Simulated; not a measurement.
# Nb2Br6, a composed functional: a self-consistent calculation at fixed positions

Program: an electronic-structure code (development build), plane waves with its own PAW datasets. The cell is a known structure type with other elements put in, at an estimated volume. It was generated, and needn't be a real material. It carries a charge of -1 e.

## Input

Lengths are in Å, energies in eV and positions fractional. Keys for the starting density, mixing and convergence are left out.

```yaml
crystal:
  lattice:
    - [3.219617, 5.565802, 0.0]
    - [3.219617, -5.565802, 0.0]
    - [2.109328, 0.0, -5.952925]
  atoms:
    - { symbol: Nb, position: [0.16643, 0.83357, 0.5] }
    - { symbol: Nb, position: [0.83357, 0.16643, 0.5] }
    - { symbol: Br, position: [0.57835, 0.93139, 0.2605] }
    - { symbol: Br, position: [0.06861, 0.42165, 0.7395] }
    - { symbol: Br, position: [0.42165, 0.06861, 0.7395] }
    - { symbol: Br, position: [0.93139, 0.57835, 0.2605] }
    - { symbol: Br, position: [0.77688, 0.77688, 0.74341] }
    - { symbol: Br, position: [0.22312, 0.22312, 0.25659] }
kpoints:
  mp_grid: { grid: [2, 2, 2], shift: [0, 0, 0] }
magnetization:
  spin_polarized: false
scf:
  occupations: { method: fermi_dirac }
hamiltonian:
  pseudopotentials: { kind: paw }
  xc:
    exchange: hjs_pbesol
    correlation: pbesol
    exx: { coeff: 0.167, omega: 0.184 }
total_charge: -1
basis:
  ecutwfc: 420
```

## Result

The hybrid ran on the mesh above. Its free energy and density were then corrected to a 4×4×3 mesh, by adding the change that a PBEsol run showed between the two meshes.

- Free energy: -25491.6237 eV per cell, -3186.4530 eV per atom (its zero depends on the PAW datasets)
- Valence electrons: 69
- k-points at the start of the run: 6
- Spin: not polarised

Electrons near each atom are the smooth valence density's integral over a sphere (radii in Å: Nb 1.40, Br 1.40). The spheres may overlap, only waves up to 11 Å⁻¹ are summed, and the values aren't ionic charges.

| Atom | Electrons |
|---|---|
| Nb 1 | 11.57 |
| Nb 2 | 11.57 |
| Br 3 | 6.28 |
| Br 4 | 6.28 |
| Br 5 | 6.28 |
| Br 6 | 6.28 |
| Br 7 | 6.28 |
| Br 8 | 6.28 |

Long-wave Fourier components of the smooth valence density, as the integral over the cell of the density times exp(-iG·r), in electrons:

| h k l | d, Å | Re | Im |
|---|---|---|---|
| 0 0 1 | 5.953 | -23.4 | 0.00 |
| 1 -1 0 | 5.566 | -12.6 | 0.00 |
| 0 1 0 | 5.329 | 12.3 | 0.00 |
| 1 0 0 | 5.329 | 12.3 | 0.00 |
| 0 1 1 | 4.717 | -10.7 | 0.00 |
| 1 0 1 | 4.717 | -10.7 | 0.00 |
| 1 -1 1 | 4.066 | 9.09 | 0.00 |
| 1 -1 -1 | 4.066 | 9.09 | 0.00 |
| 0 1 -1 | 3.494 | -7.21 | 0.00 |
| 1 0 -1 | 3.494 | -7.21 | 0.00 |
| 1 -2 0 | 3.166 | -13.7 | 0.00 |
| 2 -1 0 | 3.166 | -13.7 | 0.00 |
| 1 1 1 | 3.165 | -14.6 | 0.00 |
| 1 1 0 | 3.035 | -3.36 | 0.00 |

This state isn't known to be the ground state.
